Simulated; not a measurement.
# Cu2Ir4S8Br12B4, r2SCAN: a self-consistent calculation at fixed positions

Program: an electronic-structure code (development build), plane waves with its own PAW datasets. The cell is a stack of two films. It was generated, and needn't be a real material.

## Input

Lengths are in Å, energies in eV and positions fractional. Keys for the starting density, mixing and convergence are left out.

```yaml
crystal:
  lattice:
    - [6.723591, -0.000447, -0.006226]
    - [0.000464, -6.971176, 0.00912]
    - [-0.015437, -0.021797, 16.652775]
  atoms:
    - { symbol: Cu, position: [0.321957, 0.670093, 0.123476] }
    - { symbol: Cu, position: [0.823866, 0.621833, 0.276333] }
    - { symbol: Ir, position: [0.820053, 0.39419, 0.050113] }
    - { symbol: Ir, position: [0.064392, 0.158245, 0.191282] }
    - { symbol: Ir, position: [0.818809, 0.902434, 0.043198] }
    - { symbol: Ir, position: [0.563913, 0.150187, 0.198747] }
    - { symbol: S, position: [0.855395, 0.369104, 0.190696] }
    - { symbol: S, position: [0.583693, 0.64756, 0.032994] }
    - { symbol: S, position: [0.855014, 0.924765, 0.180061] }
    - { symbol: S, position: [0.08636, 0.644247, 0.034451] }
    - { symbol: S, position: [0.343526, 0.935989, 0.204439] }
    - { symbol: S, position: [0.563779, 0.122159, 0.051464] }
    - { symbol: S, position: [0.361759, 0.360806, 0.209241] }
    - { symbol: S, position: [0.07678, 0.167836, 0.061977] }
    - { symbol: Br, position: [0.579354, 0.301123, 0.614861] }
    - { symbol: Br, position: [0.091457, 0.330866, 0.944432] }
    - { symbol: Br, position: [0.429402, 0.806434, 0.487316] }
    - { symbol: Br, position: [0.935142, 0.800287, 0.814624] }
    - { symbol: Br, position: [0.060903, 0.312295, 0.470809] }
    - { symbol: Br, position: [0.54798, 0.253289, 0.798024] }
    - { symbol: Br, position: [0.864342, 0.809667, 0.587447] }
    - { symbol: Br, position: [0.343598, 0.782563, 0.908373] }
    - { symbol: Br, position: [0.484187, 0.288942, 0.378929] }
    - { symbol: Br, position: [0.984302, 0.270183, 0.709788] }
    - { symbol: Br, position: [0.838566, 0.81472, 0.394007] }
    - { symbol: Br, position: [0.346399, 0.803116, 0.721098] }
    - { symbol: B, position: [0.191538, 0.320831, 0.386925] }
    - { symbol: B, position: [0.711128, 0.294096, 0.715289] }
    - { symbol: B, position: [0.723531, 0.814496, 0.484573] }
    - { symbol: B, position: [0.219646, 0.800453, 0.815531] }
kpoints:
  mp_grid: { grid: [3, 3, 1], shift: [0.0, 0.0, 0.5] }
magnetization:
  spin_polarized: false
scf:
  occupations: { method: fermi_dirac, width: 0.0107 }
  lower_state_search: "off"
hamiltonian:
  pseudopotentials: { kind: paw }
  xc: r2scan
basis:
  ecutwfc: 500
```

## Result

- Free energy: -102442.7344 eV per cell, -3414.7578 eV per atom (its zero depends on the PAW datasets)
- Energy extrapolated to zero smearing: -102442.7314 eV per cell
- Valence electrons: 250
- k-points at the start of the run: 5
- Spin: not polarised

Electrons near each atom are the smooth valence density's integral over a sphere (radii in Å: Cu 1.40, Ir 1.40, S 1.32, Br 1.40, B 1.15). The spheres may overlap, only waves up to 11 Å⁻¹ are summed, and the values aren't ionic charges.

| Atom | Electrons |
|---|---|
| Cu 1 | 18.66 |
| Cu 2 | 18.30 |
| Ir 3 | 16.04 |
| Ir 4 | 16.77 |
| Ir 5 | 16.02 |
| Ir 6 | 16.56 |
| S 7 | 5.96 |
| S 8 | 5.42 |
| S 9 | 5.69 |
| S 10 | 5.38 |
| S 11 | 5.68 |
| S 12 | 5.35 |
| S 13 | 5.81 |
| S 14 | 5.78 |
| Br 15 | 6.25 |
| Br 16 | 6.21 |
| Br 17 | 6.16 |
| Br 18 | 6.22 |
| Br 19 | 6.43 |
| Br 20 | 6.32 |
| Br 21 | 6.15 |
| Br 22 | 6.42 |
| Br 23 | 6.17 |
| Br 24 | 6.27 |
| Br 25 | 6.48 |
| Br 26 | 6.34 |
| B 27 | 3.06 |
| B 28 | 3.37 |
| B 29 | 3.27 |
| B 30 | 3.50 |

Long-wave Fourier components of the smooth valence density, as its integral over the cell times exp(-iG·r), in electrons:

| h k l | d, Å | Re | Im |
|---|---|---|---|
| 0 0 1 | 16.653 | 58.4 | -68.4 |
| 0 0 2 | 8.326 | -10.9 | -54.4 |
| 0 1 0 | 6.971 | 0.83 | -1.06 |
| 1 0 0 | 6.724 | 13.1 | 25.2 |
| 0 1 1 | 6.436 | -5.80 | 3.88 |
| 0 1 -1 | 6.425 | 8.34 | -1.71 |
| 1 0 -1 | 6.239 | -1.78 | 5.26 |
| 1 0 1 | 6.231 | 22.1 | -3.65 |
| 0 0 3 | 5.551 | -16.8 | -20.7 |
| 0 1 2 | 5.352 | -14.6 | 7.17 |
| 0 1 -2 | 5.338 | 7.01 | 23.3 |
| 1 0 -2 | 5.236 | 2.09 | 3.17 |
| 1 0 2 | 5.226 | 9.41 | 6.18 |
| 1 1 0 | 4.840 | -1.36 | -1.87 |

This state isn't known to be the ground state.
